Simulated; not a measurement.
# Tl3Ti3Gd3, PBEsol: a self-consistent calculation at fixed positions

Program: an electronic-structure code (development build), plane waves with its own PAW datasets. The cell is a known structure type with other elements put in, at an estimated volume. It was generated, and needn't be a real material.

## Input

Lengths are in Å, energies in eV and positions fractional. Keys for the starting density, mixing and convergence are left out.

```yaml
crystal:
  lattice:
    - [3.84532667, 6.66029717, 0.0]
    - [-3.84532667, 6.66029717, 0.0]
    - [0.0, 0.0, 3.77006346]
  atoms:
    - { symbol: Tl, position: [0.245, 0.755, 0.0] }
    - { symbol: Tl, position: [0.755, 0.0, 0.0] }
    - { symbol: Tl, position: [0.0, 0.245, 0.0] }
    - { symbol: Ti, position: [0.0, 0.0, 0.5] }
    - { symbol: Ti, position: [0.3333, 0.3334, 0.0] }
    - { symbol: Ti, position: [0.6667, 0.6666, 0.0] }
    - { symbol: Gd, position: [0.585, 0.415, 0.5] }
    - { symbol: Gd, position: [0.415, 0.0, 0.5] }
    - { symbol: Gd, position: [0.0, 0.585, 0.5] }
kpoints:
  mp_grid: { grid: [3, 3, 5], shift: [0.0, 0.0, 0.5] }
magnetization:
  spin_polarized: false
scf:
  occupations: { method: gaussian, width: 0.1538 }
  lower_state_search: "off"
hamiltonian:
  pseudopotentials: { kind: paw }
  xc: pbesol
basis:
  ecutwfc: 420
```

## Result

- Free energy: -68970.1738 eV per cell, -7663.3526 eV per atom (its zero depends on the PAW datasets)
- Energy extrapolated to zero smearing: -68969.5712 eV per cell
- Valence electrons: 129
- k-points at the start of the run: 12
- Spin: not polarised

Electrons near each atom are the smooth valence density's integral over a sphere (radii in Å: Tl 1.40, Ti 1.40, Gd 1.40). The spheres may overlap, only waves up to 11 Å⁻¹ are summed, and the values aren't ionic charges.

| Atom | Electrons |
|---|---|
| Tl 1 | 11.60 |
| Tl 2 | 11.60 |
| Tl 3 | 11.60 |
| Ti 4 | 11.16 |
| Ti 5 | 10.90 |
| Ti 6 | 10.90 |
| Gd 7 | 16.01 |
| Gd 8 | 16.01 |
| Gd 9 | 16.01 |

Long-wave Fourier components of the smooth valence density, as its integral over the cell times exp(-iG·r), in electrons:

| h k l | d, Å | Re | Im |
|---|---|---|---|
| 0 1 0 | 6.660 | 0.52 | 0.00 |
| 1 1 0 | 6.660 | 0.54 | 0.00 |
| 1 0 0 | 6.660 | 0.54 | 0.00 |
| 1 2 0 | 3.845 | 2.21 | -7.07 |
| 1 -1 0 | 3.845 | 2.21 | -7.07 |
| 2 1 0 | 3.845 | 2.21 | 7.07 |
| 0 0 1 | 3.770 | -3.33 | 0.00 |
| 0 2 0 | 3.330 | 14.9 | 0.00 |
| 2 2 0 | 3.330 | 14.8 | 0.00 |
| 2 0 0 | 3.330 | 14.8 | 0.00 |
| 0 1 1 | 3.281 | 0.64 | 0.00 |
| 0 1 -1 | 3.281 | 0.64 | 0.00 |
| 1 1 1 | 3.281 | 0.65 | 0.00 |
| 1 1 -1 | 3.281 | 0.65 | 0.00 |

This state isn't known to be the ground state.
